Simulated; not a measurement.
# Mg4Li4Br4, r2SCAN: a self-consistent calculation at fixed positions

Program: an electronic-structure code (development build), plane waves with its own PAW datasets. The cell is a known structure type with other elements put in, at an estimated volume. It was generated, and needn't be a real material.

## Input

Lengths are in Å, energies in eV and positions fractional. Keys for the starting density, mixing and convergence are left out.

```yaml
crystal:
  lattice:
    - [8.377619, 0.0, 0.0]
    - [0.0, 4.104093, 0.0]
    - [0.0, 0.0, 5.868102]
  atoms:
    - { symbol: Mg, position: [0.1442, 0.25, 0.0203] }
    - { symbol: Mg, position: [0.3558, 0.75, 0.5203] }
    - { symbol: Mg, position: [0.6442, 0.25, 0.4797] }
    - { symbol: Mg, position: [0.8558, 0.75, 0.9797] }
    - { symbol: Li, position: [0.0948, 0.25, 0.5281] }
    - { symbol: Li, position: [0.4052, 0.75, 0.0281] }
    - { symbol: Li, position: [0.5948, 0.25, 0.9719] }
    - { symbol: Li, position: [0.9052, 0.75, 0.4719] }
    - { symbol: Br, position: [0.3792, 0.25, 0.269] }
    - { symbol: Br, position: [0.1208, 0.75, 0.769] }
    - { symbol: Br, position: [0.8792, 0.25, 0.231] }
    - { symbol: Br, position: [0.6208, 0.75, 0.731] }
kpoints:
  mp_grid: { grid: [2, 5, 3], shift: [0.0, 0.0, 0.0] }
magnetization:
  spin_polarized: false
scf:
  occupations: { method: fermi_dirac }
  lower_state_search: "off"
hamiltonian:
  pseudopotentials: { kind: paw }
  xc: r2scan
basis:
  ecutwfc: 500
```

## Result

- Free energy: -19693.9822 eV per cell, -1641.1652 eV per atom (its zero depends on the PAW datasets)
- Energy extrapolated to zero smearing: -19693.9550 eV per cell
- Valence electrons: 80
- k-points at the start of the run: 12
- Spin: not polarised

Electrons near each atom are the smooth valence density's integral over a sphere (radii in Å: Mg 1.40, Li 1.40, Br 1.40). The spheres may overlap, only waves up to 11 Å⁻¹ are summed, and the values aren't ionic charges.

| Atom | Electrons |
|---|---|
| Mg 1 | 9.18 |
| Mg 2 | 9.18 |
| Mg 3 | 9.18 |
| Mg 4 | 9.18 |
| Li 5 | 2.91 |
| Li 6 | 2.91 |
| Li 7 | 2.91 |
| Li 8 | 2.91 |
| Br 9 | 6.37 |
| Br 10 | 6.37 |
| Br 11 | 6.37 |
| Br 12 | 6.37 |

Long-wave Fourier components of the smooth valence density, as its integral over the cell times exp(-iG·r), in electrons:

| h k l | d, Å | Re | Im |
|---|---|---|---|
| 1 0 1 | 4.806 | 14.6 | 0.00 |
| 1 0 -1 | 4.806 | 14.6 | 0.00 |
| 2 0 0 | 4.189 | -3.56 | 0.00 |
| 2 0 1 | 3.409 | 10.7 | 0.00 |
| 2 0 -1 | 3.409 | -10.7 | 0.00 |
| 0 1 1 | 3.363 | -15.4 | 0.00 |
| 0 1 -1 | 3.363 | 15.4 | 0.00 |
| 1 1 1 | 3.121 | -17.4 | 0.00 |
| 1 1 -1 | 3.121 | -17.4 | 0.00 |
| 1 -1 1 | 3.121 | 17.4 | 0.00 |
| 1 -1 -1 | 3.121 | 17.4 | 0.00 |
| 0 0 2 | 2.934 | 22.7 | 0.00 |
| 2 1 0 | 2.932 | -22.5 | 0.00 |
| 2 -1 0 | 2.932 | 22.5 | 0.00 |

This state isn't known to be the ground state.
